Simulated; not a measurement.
# Ba2Sb2Li2, PBE: a self-consistent calculation at fixed positions

Program: an electronic-structure code (development build), plane waves with its own PAW datasets. The cell is strained, with displaced atoms. It was generated, and needn't be a real material.

## Input

Lengths are in Å, energies in eV and positions fractional. Keys for the starting density, mixing and convergence are left out.

```yaml
crystal:
  lattice:
    - [4.804326, -0.042835, -0.078836]
    - [-2.439259, 4.182468, -0.007342]
    - [-0.145079, -0.099363, 8.631321]
  atoms:
    - { symbol: Ba, position: [0.007354, 0.98613, 0.99259] }
    - { symbol: Ba, position: [0.994469, 0.978547, 0.497147] }
    - { symbol: Sb, position: [0.682083, 0.347307, 0.236025] }
    - { symbol: Sb, position: [0.355483, 0.675556, 0.740586] }
    - { symbol: Li, position: [0.349304, 0.67302, 0.266062] }
    - { symbol: Li, position: [0.68702, 0.324659, 0.759798] }
kpoints:
  mp_grid: { grid: [4, 4, 2], shift: [0.0, 0.0, 0.5] }
magnetization:
  spin_polarized: false
scf:
  occupations: { method: fermi_dirac }
  lower_state_search: "off"
hamiltonian:
  pseudopotentials: { kind: paw }
  xc: pbe
basis:
  ecutwfc: 420
```

## Result

- Free energy: -25282.8572 eV per cell, -4213.8095 eV per atom (its zero depends on the PAW datasets)
- Energy extrapolated to zero smearing: -25282.8561 eV per cell
- Valence electrons: 56
- k-points at the start of the run: 16
- Spin: not polarised

Electrons near each atom are the smooth valence density's integral over a sphere (radii in Å: Ba 1.40, Sb 1.40, Li 1.40). The spheres may overlap, only waves up to 11 Å⁻¹ are summed, and the values aren't ionic charges.

| Atom | Electrons |
|---|---|
| Ba 1 | 7.40 |
| Ba 2 | 7.39 |
| Sb 3 | 13.25 |
| Sb 4 | 13.26 |
| Li 5 | 2.71 |
| Li 6 | 2.73 |

Long-wave Fourier components of the smooth valence density, as the integral over the cell of the density times exp(-iG·r), in electrons:

| h k l | d, Å | Re | Im |
|---|---|---|---|
| 0 0 1 | 8.626 | 0.29 | 0.27 |
| 0 0 2 | 4.313 | -15.8 | -1.93 |
| 1 -1 0 | 4.192 | -2.10 | -0.50 |
| 0 1 0 | 4.160 | -2.76 | 2.03 |
| 1 0 0 | 4.126 | -2.89 | 1.55 |
| 1 -1 -1 | 3.797 | 15.2 | -2.40 |
| 1 0 -1 | 3.782 | -14.4 | 2.85 |
| 0 1 -1 | 3.781 | 14.3 | -3.32 |
| 1 -1 1 | 3.745 | -15.4 | -1.25 |
| 0 1 1 | 3.713 | -14.5 | -0.38 |
| 1 0 1 | 3.665 | 14.2 | -0.35 |
| 1 0 -2 | 3.043 | 17.3 | -2.77 |
| 1 -1 -2 | 3.033 | 17.7 | -2.87 |
| 0 1 -2 | 3.029 | 18.2 | -1.50 |

This state isn't known to be the ground state.
